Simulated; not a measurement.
# Sn4Se16Cu8Hg4, a composed functional: a self-consistent calculation at fixed positions

Program: an electronic-structure code (development build), plane waves with its own PAW datasets. The cell is a slab in vacuum. It was generated, and needn't be a real material.

## Input

Lengths are in Å, energies in eV and positions fractional. Keys for the starting density, mixing and convergence are left out.

```yaml
crystal:
  lattice:
    - [5.869634, 0.0, 0.0]
    - [-2.917469, -10.503871, 0.0]
    - [0.0, 0.0, 29.16062542]
  atoms:
    - { symbol: Sn, position: [0.364518, 0.721253, 0.34426298] }
    - { symbol: Sn, position: [0.116421, 0.264312, 0.45532142] }
    - { symbol: Sn, position: [0.861994, 0.791236, 0.56684532] }
    - { symbol: Sn, position: [0.636972, 0.320078, 0.67718164] }
    - { symbol: Se, position: [0.021602, 0.532482, 0.32549495] }
    - { symbol: Se, position: [0.757387, 0.061578, 0.43133005] }
    - { symbol: Se, position: [0.540893, 0.58913, 0.54659889] }
    - { symbol: Se, position: [0.269293, 0.121185, 0.65001632] }
    - { symbol: Se, position: [0.193336, 0.918099, 0.35908713] }
    - { symbol: Se, position: [0.943817, 0.448354, 0.47466881] }
    - { symbol: Se, position: [0.761028, 0.99041, 0.57985545] }
    - { symbol: Se, position: [0.499766, 0.518012, 0.68085218] }
    - { symbol: Se, position: [0.398373, 0.300198, 0.38379302] }
    - { symbol: Se, position: [0.118991, 0.823717, 0.48783688] }
    - { symbol: Se, position: [0.894592, 0.352933, 0.60018996] }
    - { symbol: Se, position: [0.651566, 0.886765, 0.70851105] }
    - { symbol: Se, position: [0.820998, 0.161832, 0.30382557] }
    - { symbol: Se, position: [0.598731, 0.693132, 0.41927285] }
    - { symbol: Se, position: [0.324926, 0.218016, 0.52690222] }
    - { symbol: Se, position: [0.113676, 0.768385, 0.63625902] }
    - { symbol: Cu, position: [0.529672, 0.11564, 0.37376168] }
    - { symbol: Cu, position: [0.315933, 0.643695, 0.48058617] }
    - { symbol: Cu, position: [0.071014, 0.18366, 0.584851] }
    - { symbol: Cu, position: [0.824821, 0.695839, 0.69932104] }
    - { symbol: Cu, position: [0.154408, 0.334336, 0.31791317] }
    - { symbol: Cu, position: [0.91226, 0.88213, 0.43034901] }
    - { symbol: Cu, position: [0.695513, 0.410208, 0.53644987] }
    - { symbol: Cu, position: [0.41974, 0.923645, 0.64346722] }
    - { symbol: Hg, position: [0.956003, 0.957323, 0.29148895] }
    - { symbol: Hg, position: [0.716448, 0.507102, 0.40105533] }
    - { symbol: Hg, position: [0.480383, 0.028159, 0.50696863] }
    - { symbol: Hg, position: [0.250474, 0.561276, 0.61327222] }
kpoints:
  mp_grid: { grid: [3, 2, 1], shift: [0.0, 0.0, 0.0] }
magnetization:
  spin_polarized: false
scf:
  occupations: { method: fermi_dirac, width: 0.0207 }
  lower_state_search: "off"
hamiltonian:
  pseudopotentials: { kind: paw }
  xc: { exchange: r2scan, correlation: pbesol }
efield:
  axis: 3
  dipole_correction: true
basis:
  ecutwfc: 500
```

## Result

- Free energy: -220393.7796 eV per cell, -6887.3056 eV per atom (its zero depends on the PAW datasets)
- Energy extrapolated to zero smearing: -220393.7588 eV per cell
- Valence electrons: 544
- k-points at the start of the run: 4
- Spin: not polarised

Electrons near each atom are the smooth valence density's integral over a sphere (radii in Å: Sn 1.40, Se 1.40, Cu 1.40, Hg 1.40). The spheres may overlap, only waves up to 11 Å⁻¹ are summed, and the values aren't ionic charges.

| Atom | Electrons |
|---|---|
| Sn 1 | 12.18 |
| Sn 2 | 12.20 |
| Sn 3 | 12.25 |
| Sn 4 | 12.14 |
| Se 5 | 15.06 |
| Se 6 | 15.14 |
| Se 7 | 15.21 |
| Se 8 | 14.99 |
| Se 9 | 15.13 |
| Se 10 | 15.20 |
| Se 11 | 15.15 |
| Se 12 | 15.15 |
| Se 13 | 15.17 |
| Se 14 | 15.15 |
| Se 15 | 15.15 |
| Se 16 | 14.85 |
| Se 17 | 15.01 |
| Se 18 | 15.30 |
| Se 19 | 15.29 |
| Se 20 | 15.32 |
| Cu 21 | 18.53 |
| Cu 22 | 18.42 |
| Cu 23 | 18.77 |
| Cu 24 | 18.27 |
| Cu 25 | 18.33 |
| Cu 26 | 18.68 |
| Cu 27 | 18.65 |
| Cu 28 | 18.68 |
| Hg 29 | 18.53 |
| Hg 30 | 18.69 |
| Hg 31 | 18.56 |
| Hg 32 | 18.64 |

Long-wave Fourier components of the smooth valence density, as its integral over the cell times exp(-iG·r), in electrons:

| h k l | d, Å | Re | Im |
|---|---|---|---|
| 0 0 1 | 29.161 | -389 | 0.31 |
| 0 0 2 | 14.580 | 79.2 | -2.33 |
| 0 1 0 | 10.504 | 11.7 | 6.83 |
| 0 1 1 | 9.882 | -32.4 | -13.8 |
| 0 1 -1 | 9.882 | 29.7 | 13.3 |
| 0 0 3 | 9.720 | 101 | 3.98 |
| 0 1 2 | 8.523 | -0.50 | 0.09 |
| 0 1 -2 | 8.523 | -27.1 | -16.0 |
| 0 0 4 | 7.290 | -64.8 | -1.99 |
| 0 1 3 | 7.134 | 47.9 | 7.09 |
| 0 1 -3 | 7.134 | -22.0 | -2.99 |
| 0 1 4 | 5.989 | -60.5 | 9.52 |
| 0 1 -4 | 5.989 | 50.9 | 12.8 |
| 0 0 5 | 5.832 | -36.3 | -2.92 |

This state isn't known to be the ground state.
